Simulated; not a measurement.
# N2Eu8H2, PBE: a self-consistent calculation at fixed positions

Program: an electronic-structure code (development build), plane waves with its own PAW datasets. The cell is a known structure type with other elements put in, then strained and with its atoms displaced. It was generated, and needn't be a real material.

## Input

Lengths are in Å, energies in eV and positions fractional. Keys for the starting density, mixing and convergence are left out.

```yaml
crystal:
  lattice:
    - [0.036142, 6.482412, 0.115956]
    - [6.379976, 0.036142, 0.033935]
    - [3.173693, 3.141847, -6.463105]
  atoms:
    - { symbol: "N", position: [0.888427, 0.635868, 0.802228] }
    - { symbol: "N", position: [0.153975, 0.384104, 0.228571] }
    - { symbol: Eu, position: [0.873362, 0.969725, 0.428985] }
    - { symbol: Eu, position: [0.402722, 0.794271, 0.890336] }
    - { symbol: Eu, position: [0.187064, 0.569552, 0.436792] }
    - { symbol: Eu, position: [0.099494, 0.346818, 0.948375] }
    - { symbol: Eu, position: [0.184691, 0.067325, 0.516443] }
    - { symbol: Eu, position: [0.502576, 0.344944, 0.061021] }
    - { symbol: Eu, position: [0.736409, 0.449083, 0.538506] }
    - { symbol: Eu, position: [0.902463, 0.684931, 0.025742] }
    - { symbol: H, position: [0.377982, 0.090786, 0.75702] }
    - { symbol: H, position: [0.587843, 0.875326, 0.250901] }
kpoints:
  mp_grid: { grid: [3, 3, 3], shift: [0.0, 0.0, 0.0] }
magnetization:
  spin_polarized: false
scf:
  occupations: { method: fermi_dirac }
  lower_state_search: "off"
hamiltonian:
  pseudopotentials: { kind: paw }
  xc: pbe
basis:
  ecutwfc: 420
```

## Result

- Free energy: -70880.2854 eV per cell, -5906.6905 eV per atom (its zero depends on the PAW datasets)
- Energy extrapolated to zero smearing: -70877.8202 eV per cell
- Valence electrons: 148
- k-points at the start of the run: 14
- Spin: not polarised

Electrons near each atom are the smooth valence density's integral over a sphere (radii in Å: N 1.02, Eu 1.40, H 0.66). The spheres may overlap, only waves up to 11 Å⁻¹ are summed, and the values aren't ionic charges.

| Atom | Electrons |
|---|---|
| N 1 | 4.83 |
| N 2 | 4.79 |
| Eu 3 | 15.05 |
| Eu 4 | 15.04 |
| Eu 5 | 14.97 |
| Eu 6 | 15.00 |
| Eu 7 | 15.09 |
| Eu 8 | 15.04 |
| Eu 9 | 14.87 |
| Eu 10 | 15.36 |
| H 11 | 0.69 |
| H 12 | 0.55 |

Long-wave Fourier components of the smooth valence density, as its integral over the cell times exp(-iG·r), in electrons:

| h k l | d, Å | Re | Im |
|---|---|---|---|
| 0 0 1 | 6.535 | -0.12 | -1.06 |
| 1 0 0 | 5.889 | 22.0 | -11.0 |
| 0 1 0 | 5.756 | -22.3 | 2.28 |
| 1 0 1 | 5.724 | -15.7 | -8.85 |
| 0 1 1 | 5.710 | -26.8 | 5.87 |
| 1 1 1 | 4.571 | 2.31 | 1.99 |
| 1 -1 0 | 4.521 | 7.56 | -7.63 |
| 1 1 0 | 3.804 | -8.43 | 0.99 |
| 1 -1 -1 | 3.749 | -9.88 | 10.6 |
| 1 1 2 | 3.689 | 2.31 | -2.79 |
| 1 -1 1 | 3.688 | -0.37 | -8.27 |
| 1 0 -1 | 3.677 | -14.0 | 1.70 |
| 0 1 -1 | 3.615 | -9.68 | 2.28 |
| 0 1 2 | 3.580 | -27.5 | 3.25 |

This state isn't known to be the ground state.
